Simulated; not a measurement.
# Bi6Pd6, PBE: a self-consistent calculation at fixed positions

Program: an electronic-structure code (development build), plane waves with its own PAW datasets. The cell is a slab in vacuum. It was generated, and needn't be a real material.

## Input

Lengths are in Å, energies in eV and positions fractional. Keys for the starting density, mixing and convergence are left out.

```yaml
crystal:
  lattice:
    - [7.134852, 0.0, 0.0]
    - [1.247735, -4.021106, 0.0]
    - [0.0, 0.0, 16.719887]
  atoms:
    - { symbol: Bi, position: [0.975367, 0.622124, 0.14834] }
    - { symbol: Bi, position: [0.258872, 0.991727, 0.332456] }
    - { symbol: Bi, position: [0.535049, 0.338171, 0.50521] }
    - { symbol: Bi, position: [0.431906, 0.862572, 0.121178] }
    - { symbol: Bi, position: [0.730952, 0.24385, 0.305369] }
    - { symbol: Bi, position: [0.995649, 0.611283, 0.487251] }
    - { symbol: Pd, position: [0.029543, 0.102667, 0.038424] }
    - { symbol: Pd, position: [0.353037, 0.434082, 0.209451] }
    - { symbol: Pd, position: [0.617022, 0.777251, 0.403785] }
    - { symbol: Pd, position: [0.69429, 0.252479, 0.12529] }
    - { symbol: Pd, position: [0.982233, 0.596132, 0.314891] }
    - { symbol: Pd, position: [0.263295, 0.984135, 0.492599] }
kpoints:
  mp_grid: { grid: [3, 5, 1], shift: [0.5, 0.0, 0.0] }
magnetization:
  spin_polarized: false
scf:
  occupations: { method: fermi_dirac }
  lower_state_search: "off"
hamiltonian:
  pseudopotentials: { kind: paw }
  xc: pbe
basis:
  ecutwfc: 420
```

## Result

- Free energy: -116216.7119 eV per cell, -9684.7260 eV per atom (its zero depends on the PAW datasets)
- Energy extrapolated to zero smearing: -116216.6004 eV per cell
- Valence electrons: 198
- k-points at the start of the run: 8
- Spin: not polarised

Electrons near each atom are the smooth valence density's integral over a sphere (radii in Å: Bi 1.40, Pd 1.40). The spheres may overlap, only waves up to 11 Å⁻¹ are summed, and the values aren't ionic charges.

| Atom | Electrons |
|---|---|
| Bi 1 | 12.86 |
| Bi 2 | 12.87 |
| Bi 3 | 12.84 |
| Bi 4 | 12.92 |
| Bi 5 | 12.89 |
| Bi 6 | 12.79 |
| Pd 7 | 17.12 |
| Pd 8 | 17.44 |
| Pd 9 | 17.46 |
| Pd 10 | 17.33 |
| Pd 11 | 17.43 |
| Pd 12 | 17.36 |

Long-wave Fourier components of the smooth valence density, as its integral over the cell times exp(-iG·r), in electrons:

| h k l | d, Å | Re | Im |
|---|---|---|---|
| 0 0 1 | 16.720 | -27.2 | -110 |
| 0 0 2 | 8.360 | 17.8 | -8.24 |
| 1 0 0 | 6.814 | 2.40 | -4.49 |
| 1 0 1 | 6.310 | 17.0 | 7.52 |
| 1 0 -1 | 6.310 | 10.2 | 7.13 |
| 0 0 3 | 5.573 | -27.9 | -31.0 |
| 1 0 2 | 5.282 | 0.64 | -1.72 |
| 1 0 -2 | 5.282 | 6.20 | -9.35 |
| 1 0 3 | 4.314 | 41.8 | 14.4 |
| 1 0 -3 | 4.314 | 12.2 | 8.99 |
| 0 0 4 | 4.180 | 1.78 | -14.4 |
| 1 1 0 | 4.024 | 0.82 | -7.04 |
| 0 1 0 | 4.021 | -0.36 | -1.89 |
| 1 1 1 | 3.913 | 28.5 | 5.35 |

This state isn't known to be the ground state.
